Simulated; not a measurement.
# Ga3SiErV2, PBE: a self-consistent calculation at fixed positions

Program: an electronic-structure code (development build), plane waves with its own PAW datasets. The cell is a crystal's, with a point defect. It was generated, and needn't be a real material.

## Input

Lengths are in Å, energies in eV and positions fractional. Keys for the starting density, mixing and convergence are left out.

```yaml
crystal:
  lattice:
    - [0.023573, -0.074851, 5.213041]
    - [3.331721, -3.37273, 2.6684]
    - [3.277689, 3.342271, -2.638759]
  atoms:
    - { symbol: Ga, position: [0.267428, 0.040098, 0.589409] }
    - { symbol: Si, position: [0.318791, 0.383149, 0.049594] }
    - { symbol: Ga, position: [0.678083, 0.018287, 0.386149] }
    - { symbol: Ga, position: [0.745274, 0.58029, 0.018068] }
    - { symbol: Er, position: [0.037779, 0.978453, 0.035486] }
    - { symbol: V, position: [0.779695, 0.471049, 0.478043] }
    - { symbol: V, position: [0.302804, 0.478198, 0.508708] }
kpoints:
  mp_grid: { grid: [5, 4, 4], shift: [0.0, 0.5, 0.5] }
magnetization:
  spin_polarized: false
scf:
  occupations: { method: fermi_dirac }
  lower_state_search: "off"
hamiltonian:
  pseudopotentials: { kind: paw }
  xc: pbe
basis:
  ecutwfc: 420
```

## Result

- Free energy: -29897.2548 eV per cell, -4271.0364 eV per atom (its zero depends on the PAW datasets)
- Energy extrapolated to zero smearing: -29896.9386 eV per cell
- Valence electrons: 91
- k-points at the start of the run: 40
- Spin: not polarised

Electrons near each atom are the smooth valence density's integral over a sphere (radii in Å: Ga 1.40, Si 1.40, Er 1.40, V 1.40). The spheres may overlap, only waves up to 11 Å⁻¹ are summed, and the values aren't ionic charges.

| Atom | Electrons |
|---|---|
| Ga 1 | 12.34 |
| Si 2 | 3.61 |
| Ga 3 | 12.41 |
| Ga 4 | 12.26 |
| Er 5 | 20.17 |
| V 6 | 12.34 |
| V 7 | 12.32 |

Long-wave Fourier components of the smooth valence density, as its integral over the cell times exp(-iG·r), in electrons:

| h k l | d, Å | Re | Im |
|---|---|---|---|
| 0 1 0 | 4.705 | 7.01 | -1.30 |
| 0 0 1 | 4.662 | -7.97 | -8.29 |
| 1 1 -1 | 4.157 | 6.29 | -5.55 |
| 1 1 0 | 4.110 | 6.50 | -9.27 |
| 1 0 -1 | 4.075 | 7.73 | 7.55 |
| 1 0 0 | 4.043 | 8.41 | 3.98 |
| 0 1 -1 | 3.319 | 7.09 | 14.2 |
| 0 1 1 | 3.304 | 9.18 | 8.81 |
| 1 2 -1 | 2.618 | 16.5 | 9.65 |
| 2 1 -1 | 2.606 | 24.9 | 3.05 |
| 1 2 0 | 2.603 | 12.2 | 5.95 |
| 1 1 -2 | 2.595 | 21.5 | -5.24 |
| 1 0 -2 | 2.571 | 26.2 | 9.77 |
| 1 1 1 | 2.560 | 18.7 | -9.36 |

This state isn't known to be the ground state.
